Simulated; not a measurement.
# Ba2O6ZrW, r2SCAN: a self-consistent calculation at fixed positions

Program: an electronic-structure code (development build), plane waves with its own PAW datasets. The cell is a known structure type with other elements put in, at an estimated volume. It was generated, and needn't be a real material.

## Input

Lengths are in Å, energies in eV and positions fractional. Keys for the starting density, mixing and convergence are left out.

```yaml
crystal:
  lattice:
    - [0.0, 4.192654, 4.192654]
    - [4.192654, 0.0, 4.192654]
    - [4.192654, 4.192654, 0.0]
  atoms:
    - { symbol: Ba, position: [0.25, 0.25, 0.25] }
    - { symbol: Ba, position: [0.75, 0.75, 0.75] }
    - { symbol: O, position: [0.75, 0.25, 0.25] }
    - { symbol: O, position: [0.25, 0.75, 0.25] }
    - { symbol: O, position: [0.25, 0.75, 0.75] }
    - { symbol: O, position: [0.75, 0.25, 0.75] }
    - { symbol: O, position: [0.25, 0.25, 0.75] }
    - { symbol: O, position: [0.75, 0.75, 0.25] }
    - { symbol: Zr, position: [0.0, 0.0, 0.0] }
    - { symbol: W, position: [0.5, 0.5, 0.5] }
kpoints:
  mp_grid: { grid: [4, 4, 4], shift: [0.0, 0.0, 0.0] }
magnetization:
  spin_polarized: false
scf:
  occupations: { method: fermi_dirac }
  lower_state_search: "off"
hamiltonian:
  pseudopotentials: { kind: paw }
  xc: r2scan
basis:
  ecutwfc: 500
```

## Result

- Free energy: -29947.3449 eV per cell, -2994.7345 eV per atom (its zero depends on the PAW datasets)
- Energy extrapolated to zero smearing: -29947.2775 eV per cell
- Valence electrons: 82
- k-points at the start of the run: 8
- Spin: not polarised

Electrons near each atom are the smooth valence density's integral over a sphere (radii in Å: Ba 1.40, O 0.95, Zr 1.40, W 1.40). The spheres may overlap, only waves up to 11 Å⁻¹ are summed, and the values aren't ionic charges.

| Atom | Electrons |
|---|---|
| Ba 1 | 7.36 |
| Ba 2 | 7.36 |
| O 3 | 5.73 |
| O 4 | 5.73 |
| O 5 | 5.73 |
| O 6 | 5.73 |
| O 7 | 5.73 |
| O 8 | 5.73 |
| Zr 9 | 10.44 |
| W 10 | 12.46 |

Long-wave Fourier components of the smooth valence density, as its integral over the cell times exp(-iG·r), in electrons:

| h k l | d, Å | Re | Im |
|---|---|---|---|
| 0 0 1 | 4.841 | -1.76 | 0.00 |
| 0 1 0 | 4.841 | -1.76 | 0.00 |
| 1 0 0 | 4.841 | -1.76 | 0.00 |
| 1 1 1 | 4.841 | -1.76 | 0.00 |
| 0 1 1 | 4.193 | 17.1 | 0.00 |
| 1 0 1 | 4.193 | 17.1 | 0.00 |
| 1 1 0 | 4.193 | 17.1 | 0.00 |
| 1 2 1 | 2.965 | 10.5 | 0.00 |
| 2 1 1 | 2.965 | 10.5 | 0.00 |
| 0 1 -1 | 2.965 | 10.5 | 0.00 |
| 1 0 -1 | 2.965 | 10.5 | 0.00 |
| 1 1 2 | 2.965 | 10.5 | 0.00 |
| 1 -1 0 | 2.965 | 10.5 | 0.00 |
| 1 2 2 | 2.528 | -1.11 | 0.00 |

This state isn't known to be the ground state.
